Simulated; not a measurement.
# Ge2Na2Al2, r2SCAN with spin-orbit coupling: a self-consistent calculation at fixed positions

Program: an electronic-structure code (development build), plane waves with its own PAW datasets. The cell is a crystal's, with a point defect. It was generated, and needn't be a real material.

## Input

Lengths are in Å, energies in eV and positions fractional. Keys for the starting density, mixing and convergence are left out.

```yaml
crystal:
  lattice:
    - [4.242551, -0.033636, 0.010112]
    - [-0.033636, 4.26271, 0.004444]
    - [0.018035, 0.007927, 7.486617]
  atoms:
    - { symbol: Ge, position: [0.212226, 0.27843, 0.61767] }
    - { symbol: Na, position: [0.722571, 0.754566, 0.398436] }
    - { symbol: Na, position: [0.23325, 0.246764, 0.218291] }
    - { symbol: Ge, position: [0.726998, 0.753935, 0.786104] }
    - { symbol: Al, position: [0.772841, 0.183719, 0.990439] }
    - { symbol: Al, position: [0.244951, 0.756855, 0.010825] }
kpoints:
  mp_grid: { grid: [4, 4, 3], shift: [0.5, 0.0, 0.5] }
magnetization:
  noncollinear: true
  spin_orbit: true
scf:
  occupations: { method: fermi_dirac }
hamiltonian:
  pseudopotentials: { kind: paw_fr }
  xc: r2scan
basis:
  ecutwfc: 500
```

## Result

- Free energy: -12655.2112 eV per cell, -2109.2019 eV per atom (its zero depends on the PAW datasets)
- Energy extrapolated to zero smearing: -12655.1703 eV per cell
- Valence electrons: 52
- k-points at the start of the run: 24
- Spin: spinor wavefunctions, with every site's spin moment under 0.01 μB

Electrons near each atom are the smooth valence density's integral over a sphere (radii in Å: Ge 1.40, Na 1.40, Al 1.40). The spheres may overlap, only waves up to 11 Å⁻¹ are summed, and the values aren't ionic charges.

| Atom | Electrons |
|---|---|
| Ge 1 | 12.48 |
| Na 2 | 8.22 |
| Na 3 | 8.55 |
| Ge 4 | 12.90 |
| Al 5 | 2.02 |
| Al 6 | 1.97 |

Long-wave Fourier components of the smooth valence density, as the integral over the cell of the density times exp(-iG·r), in electrons:

| h k l | d, Å | Re | Im |
|---|---|---|---|
| 0 0 1 | 7.487 | -7.11 | 8.23 |
| 0 1 0 | 4.262 | -0.76 | 0.32 |
| 1 0 0 | 4.242 | 0.78 | 0.17 |
| 0 0 2 | 3.743 | -11.3 | -2.10 |
| 0 1 1 | 3.708 | -4.19 | 1.85 |
| 0 1 -1 | 3.701 | 7.84 | 4.39 |
| 1 0 1 | 3.698 | -7.25 | 3.13 |
| 1 0 -1 | 3.683 | 5.45 | 2.80 |
| 1 -1 0 | 3.031 | 30.8 | 7.71 |
| 1 1 0 | 2.983 | -31.4 | -3.36 |
| 0 1 2 | 2.816 | -22.0 | 0.56 |
| 1 0 2 | 2.813 | -21.1 | -5.37 |
| 1 -1 1 | 2.811 | -11.3 | 1.43 |
| 0 1 -2 | 2.810 | 21.4 | -3.19 |

This state isn't known to be the ground state.
